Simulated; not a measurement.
# Pr3InO, PBE: a self-consistent calculation at fixed positions

Program: an electronic-structure code (development build), plane waves with its own PAW datasets. The cell is strained, with displaced atoms. It was generated, and needn't be a real material.

## Input

Lengths are in Å, energies in eV and positions fractional. Keys for the starting density, mixing and convergence are left out.

```yaml
crystal:
  lattice:
    - [4.738772, 0.170361, 0.03955]
    - [0.170361, 4.965493, -0.113681]
    - [0.03955, -0.113681, 4.884623]
  atoms:
    - { symbol: Pr, position: [0.012233, 0.488372, 0.503131] }
    - { symbol: Pr, position: [0.476451, 0.009332, 0.510461] }
    - { symbol: Pr, position: [0.522558, 0.496133, 0.993431] }
    - { symbol: In, position: [0.993729, 0.99619, 0.003381] }
    - { symbol: O, position: [0.519629, 0.514743, 0.519628] }
kpoints:
  mp_grid: { grid: [4, 4, 4], shift: [0.5, 0.0, 0.5] }
magnetization:
  spin_polarized: false
scf:
  occupations: { method: fermi_dirac }
  lower_state_search: "off"
hamiltonian:
  pseudopotentials: { kind: paw }
  xc: pbe
basis:
  ecutwfc: 420
```

## Result

- Free energy: -26971.8345 eV per cell, -5394.3669 eV per atom (its zero depends on the PAW datasets)
- Energy extrapolated to zero smearing: -26971.3193 eV per cell
- Valence electrons: 58
- k-points at the start of the run: 32
- Spin: not polarised

Electrons near each atom are the smooth valence density's integral over a sphere (radii in Å: Pr 1.40, In 1.40, O 0.95). The spheres may overlap, only waves up to 11 Å⁻¹ are summed, and the values aren't ionic charges.

| Atom | Electrons |
|---|---|
| Pr 1 | 10.61 |
| Pr 2 | 10.56 |
| Pr 3 | 10.58 |
| In 4 | 11.56 |
| O 5 | 5.71 |

Long-wave Fourier components of the smooth valence density, as its integral over the cell times exp(-iG·r), in electrons:

| h k l | d, Å | Re | Im |
|---|---|---|---|
| 0 1 0 | 4.952 | -4.08 | -0.72 |
| 0 0 1 | 4.880 | -4.01 | 1.61 |
| 1 0 0 | 4.729 | -3.77 | 0.30 |
| 0 1 -1 | 3.561 | 6.58 | 1.29 |
| 1 1 0 | 3.548 | 6.44 | -1.86 |
| 1 0 1 | 3.429 | 6.46 | 0.84 |
| 0 1 1 | 3.397 | 6.54 | -0.25 |
| 1 0 -1 | 3.365 | 6.50 | 3.45 |
| 1 -1 0 | 3.305 | 6.67 | -1.41 |
| 1 1 -1 | 2.897 | 18.8 | 1.07 |
| 1 1 1 | 2.843 | 18.6 | 1.32 |
| 1 -1 1 | 2.795 | 17.7 | -0.15 |
| 1 -1 -1 | 2.682 | 16.3 | -0.45 |
| 0 2 0 | 2.476 | 22.0 | -0.09 |

This state isn't known to be the ground state.
